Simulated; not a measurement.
# Mg4Br8, r2SCAN: a self-consistent calculation at fixed positions

Program: an electronic-structure code (development build), plane waves with its own PAW datasets. The cell is strained, with displaced atoms. It was generated, and needn't be a real material.

## Input

Lengths are in Å, energies in eV and positions fractional. Keys for the starting density, mixing and convergence are left out.

```yaml
crystal:
  lattice:
    - [5.729513, 3.3506, -0.063103]
    - [-3.771049, 6.616975, 0.032668]
    - [3.74226, 0.014368, 6.214717]
  atoms:
    - { symbol: Mg, position: [0.984441, 0.013171, 0.022604] }
    - { symbol: Mg, position: [0.996787, 0.495052, 0.989261] }
    - { symbol: Mg, position: [0.491248, 0.241223, 0.997283] }
    - { symbol: Mg, position: [0.484499, 0.741508, 0.00872] }
    - { symbol: Br, position: [0.05562, 0.297342, 0.23321] }
    - { symbol: Br, position: [0.032935, 0.821768, 0.261003] }
    - { symbol: Br, position: [0.550702, 0.058268, 0.250932] }
    - { symbol: Br, position: [0.560786, 0.559444, 0.224972] }
    - { symbol: Br, position: [0.450416, 0.4427, 0.742741] }
    - { symbol: Br, position: [0.457013, 0.942444, 0.751495] }
    - { symbol: Br, position: [0.951852, 0.190672, 0.748024] }
    - { symbol: Br, position: [0.951037, 0.682642, 0.745489] }
kpoints:
  mp_grid: { grid: [3, 3, 3], shift: [0.0, 0.5, 0.5] }
magnetization:
  spin_polarized: false
scf:
  occupations: { method: fermi_dirac }
  lower_state_search: "off"
hamiltonian:
  pseudopotentials: { kind: paw }
  xc: r2scan
basis:
  ecutwfc: 500
```

## Result

- Free energy: -30068.6697 eV per cell, -2505.7225 eV per atom (its zero depends on the PAW datasets)
- Energy extrapolated to zero smearing: -30068.6697 eV per cell
- Valence electrons: 96
- k-points at the start of the run: 14
- Spin: not polarised

Electrons near each atom are the smooth valence density's integral over a sphere (radii in Å: Mg 1.40, Br 1.40). The spheres may overlap, only waves up to 11 Å⁻¹ are summed, and the values aren't ionic charges.

| Atom | Electrons |
|---|---|
| Mg 1 | 8.90 |
| Mg 2 | 8.86 |
| Mg 3 | 8.86 |
| Mg 4 | 8.85 |
| Br 5 | 6.20 |
| Br 6 | 6.15 |
| Br 7 | 6.17 |
| Br 8 | 6.20 |
| Br 9 | 6.15 |
| Br 10 | 6.15 |
| Br 11 | 6.16 |
| Br 12 | 6.14 |

Long-wave Fourier components of the smooth valence density, as its integral over the cell times exp(-iG·r), in electrons:

| h k l | d, Å | Re | Im |
|---|---|---|---|
| 0 1 0 | 7.303 | 0.60 | -1.41 |
| 0 0 1 | 6.253 | 35.8 | -0.76 |
| 1 0 0 | 5.909 | 0.22 | 0.64 |
| 1 0 1 | 5.816 | -0.04 | -0.69 |
| 0 1 -1 | 5.599 | -1.27 | 1.38 |
| 1 1 0 | 4.941 | -0.21 | -0.58 |
| 1 -1 1 | 4.861 | 0.35 | -0.85 |
| 1 -1 0 | 4.311 | 0.67 | 1.58 |
| 1 1 1 | 4.291 | -0.54 | -3.51 |
| 0 1 1 | 4.198 | -0.39 | -3.98 |
| 0 2 0 | 3.651 | 0.49 | -2.91 |
| 0 2 -1 | 3.634 | -0.02 | -2.83 |
| 1 1 -1 | 3.563 | 0.81 | 0.42 |
| 1 0 -1 | 3.561 | -0.96 | 0.36 |

This state isn't known to be the ground state.
